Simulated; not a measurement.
# WCu2S4, r2SCAN: a self-consistent calculation at fixed positions

Program: an electronic-structure code (development build), plane waves with its own PAW datasets. The cell is a crystal's, with a point defect. It was generated, and needn't be a real material.

## Input

Lengths are in Å, energies in eV and positions fractional. Keys for the starting density, mixing and convergence are left out.

```yaml
crystal:
  lattice:
    - [0.036014, 5.333375, 0.078855]
    - [5.478294, 0.036014, -0.056528]
    - [2.809426, 2.611777, -5.030914]
  atoms:
    - { symbol: W, position: [0.995018, 0.996402, 0.009803] }
    - { symbol: Cu, position: [0.00273, 0.501852, 0.99289] }
    - { symbol: S, position: [0.506578, 0.010265, 0.991325] }
    - { symbol: Cu, position: [0.36107, 0.358509, 0.761629] }
    - { symbol: S, position: [0.641447, 0.12528, 0.232458] }
    - { symbol: S, position: [0.883727, 0.884797, 0.761091] }
    - { symbol: S, position: [0.114072, 0.641021, 0.243838] }
kpoints:
  mp_grid: { grid: [4, 4, 4], shift: [0.5, 0.5, 0.5] }
magnetization:
  spin_polarized: false
scf:
  occupations: { method: methfessel_paxton, width: 0.0768 }
  lower_state_search: "off"
hamiltonian:
  pseudopotentials: { kind: paw }
  xc: r2scan
basis:
  ecutwfc: 500
```

## Result

- Free energy: -27278.6671 eV per cell, -3896.9524 eV per atom (its zero depends on the PAW datasets)
- Energy extrapolated to zero smearing: -27278.6673 eV per cell
- Valence electrons: 76
- k-points at the start of the run: 32
- Spin: not polarised

Electrons near each atom are the smooth valence density's integral over a sphere (radii in Å: W 1.40, Cu 1.40, S 1.32). The spheres may overlap, only waves up to 11 Å⁻¹ are summed, and the values aren't ionic charges.

| Atom | Electrons |
|---|---|
| W 1 | 13.17 |
| Cu 2 | 18.99 |
| S 3 | 5.61 |
| Cu 4 | 18.88 |
| S 5 | 5.58 |
| S 6 | 5.58 |
| S 7 | 5.62 |

Long-wave Fourier components of the smooth valence density, as the integral over the cell of the density times exp(-iG·r), in electrons:

| h k l | d, Å | Re | Im |
|---|---|---|---|
| 0 0 1 | 5.040 | 34.5 | 13.0 |
| 0 1 1 | 4.855 | 8.17 | -9.72 |
| 1 0 0 | 4.771 | 16.2 | -9.46 |
| 0 1 0 | 4.771 | -9.24 | -9.88 |
| 1 0 1 | 4.656 | 32.8 | -8.53 |
| 1 1 1 | 3.847 | -22.4 | -1.41 |
| 1 -1 0 | 3.794 | 2.19 | -0.35 |
| 1 -1 -1 | 3.084 | -8.89 | -21.3 |
| 1 1 0 | 3.067 | -12.1 | 23.6 |
| 1 1 2 | 3.048 | -9.39 | -24.0 |
| 1 -1 1 | 2.981 | -8.72 | 20.8 |
| 0 1 2 | 2.891 | 3.38 | 6.06 |
| 1 0 -1 | 2.881 | 8.45 | 7.01 |
| 0 1 -1 | 2.837 | -15.4 | 7.58 |

This state isn't known to be the ground state.
